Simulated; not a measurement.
# ClBi2O4Yb, r2SCAN: a self-consistent calculation at fixed positions

Program: an electronic-structure code (development build), plane waves with its own PAW datasets. The cell is strained, with displaced atoms. It was generated, and needn't be a real material.

## Input

Lengths are in Å, energies in eV and positions fractional. Keys for the starting density, mixing and convergence are left out.

```yaml
crystal:
  lattice:
    - [3.800632, 0.011281, 0.003418]
    - [0.011281, 3.819222, -0.031312]
    - [0.00791, -0.072457, 8.84074]
  atoms:
    - { symbol: Cl, position: [0.964945, 0.030719, 0.503687] }
    - { symbol: Bi, position: [0.458436, 0.503062, 0.721799] }
    - { symbol: Bi, position: [0.581939, 0.546288, 0.260177] }
    - { symbol: O, position: [0.590878, 0.004196, 0.856187] }
    - { symbol: O, position: [0.054947, 0.505462, 0.828583] }
    - { symbol: O, position: [0.50614, 0.962569, 0.16037] }
    - { symbol: O, position: [0.032971, 0.562777, 0.144215] }
    - { symbol: Yb, position: [0.989548, 0.032294, 0.006272] }
kpoints:
  mp_grid: { grid: [5, 5, 2], shift: [0.5, 0.0, 0.0] }
magnetization:
  spin_polarized: true
scf:
  occupations: { method: fermi_dirac }
hamiltonian:
  pseudopotentials: { kind: paw }
  xc: r2scan
basis:
  ecutwfc: 500
```

## Result

- Free energy: -41988.7844 eV per cell, -5248.5981 eV per atom (its zero depends on the PAW datasets)
- Energy extrapolated to zero smearing: -41988.7774 eV per cell
- Valence electrons: 85
- k-points at the start of the run: 26
- Spin: collinear
- Total spin moment of the cell: about 1.0 μB

Electrons near each atom are the smooth valence density's integral over a sphere (radii in Å: Cl 1.28, Bi 1.40, O 0.95, Yb 1.40). The spheres may overlap, only waves up to 11 Å⁻¹ are summed, and the values aren't ionic charges. The spin moments are the program's own, from other spheres that don't overlap.

| Atom | Electrons | Spin moment, μB |
|---|---|---|
| Cl 1 | 6.21 | 0.01 |
| Bi 2 | 13.15 | 0.00 |
| Bi 3 | 13.25 | 0.00 |
| O 4 | 5.76 | 0.03 |
| O 5 | 5.91 | 0.02 |
| O 6 | 5.91 | 0.02 |
| O 7 | 5.85 | 0.01 |
| Yb 8 | 22.18 | 0.89 |

Long-wave Fourier components of the smooth valence density, as its integral over the cell times exp(-iG·r), in electrons:

| h k l | d, Å | Re | Im |
|---|---|---|---|
| 0 0 1 | 8.840 | 25.9 | -0.70 |
| 0 0 2 | 4.420 | -3.67 | -4.41 |
| 0 1 0 | 3.819 | 3.98 | 1.49 |
| 1 0 0 | 3.801 | 5.59 | 4.72 |
| 0 1 -1 | 3.527 | 11.3 | 0.68 |
| 1 0 1 | 3.494 | 21.0 | 0.53 |
| 1 0 -1 | 3.489 | 10.3 | 0.71 |
| 0 1 1 | 3.485 | 20.5 | -2.91 |
| 0 0 3 | 2.947 | 0.94 | -1.61 |
| 0 1 -2 | 2.913 | 31.7 | -8.00 |
| 1 0 2 | 2.884 | 29.1 | 0.18 |
| 1 0 -2 | 2.879 | 34.6 | 0.35 |
| 0 1 2 | 2.866 | 35.5 | -5.94 |
| 1 1 0 | 2.702 | 14.7 | 0.17 |

This state isn't known to be the ground state.
